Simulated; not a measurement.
# BiPb3, PBE: a self-consistent calculation at fixed positions

Program: an electronic-structure code (development build), plane waves with its own PAW datasets. The cell is a known structure type with other elements put in, at an estimated volume. It was generated, and needn't be a real material.

## Input

Lengths are in Å, energies in eV and positions fractional. Keys for the starting density, mixing and convergence are left out.

```yaml
crystal:
  lattice:
    - [4.870152, 0.0, 0.0]
    - [0.0, 4.870152, 0.0]
    - [0.0, 0.0, 4.870152]
  atoms:
    - { symbol: Bi, position: [0.0, 0.0, 0.0] }
    - { symbol: Pb, position: [0.0, 0.5, 0.5] }
    - { symbol: Pb, position: [0.5, 0.0, 0.5] }
    - { symbol: Pb, position: [0.5, 0.5, 0.0] }
kpoints:
  mp_grid: { grid: [4, 4, 4], shift: [0.0, 0.0, 0.0] }
magnetization:
  spin_polarized: false
scf:
  occupations: { method: fermi_dirac }
  lower_state_search: "off"
hamiltonian:
  pseudopotentials: { kind: paw }
  xc: pbe
basis:
  ecutwfc: 420
```

## Result

- Free energy: -48115.4531 eV per cell, -12028.8633 eV per atom (its zero depends on the PAW datasets)
- Energy extrapolated to zero smearing: -48115.3903 eV per cell
- Valence electrons: 57
- k-points at the start of the run: 10
- Spin: not polarised

Electrons near each atom are the smooth valence density's integral over a sphere (radii in Å: Bi 1.40, Pb 1.40). The spheres may overlap, only waves up to 11 Å⁻¹ are summed, and the values aren't ionic charges.

| Atom | Electrons |
|---|---|
| Bi 1 | 12.82 |
| Pb 2 | 11.99 |
| Pb 3 | 11.99 |
| Pb 4 | 11.99 |

Long-wave Fourier components of the smooth valence density, as its integral over the cell times exp(-iG·r), in electrons:

| h k l | d, Å | Re | Im |
|---|---|---|---|
| 0 0 1 | 4.870 | 0.74 | 0.00 |
| 0 1 0 | 4.870 | 0.74 | 0.00 |
| 1 0 0 | 4.870 | 0.74 | 0.00 |
| 0 1 1 | 3.444 | 0.54 | 0.00 |
| 0 1 -1 | 3.444 | 0.54 | 0.00 |
| 1 0 1 | 3.444 | 0.54 | 0.00 |
| 1 0 -1 | 3.444 | 0.54 | 0.00 |
| 1 1 0 | 3.444 | 0.54 | 0.00 |
| 1 -1 0 | 3.444 | 0.54 | 0.00 |
| 1 1 1 | 2.812 | 28.1 | 0.00 |
| 1 1 -1 | 2.812 | 28.1 | 0.00 |
| 1 -1 1 | 2.812 | 28.1 | 0.00 |
| 1 -1 -1 | 2.812 | 28.1 | 0.00 |
| 0 0 2 | 2.435 | 23.4 | 0.00 |

This state isn't known to be the ground state.
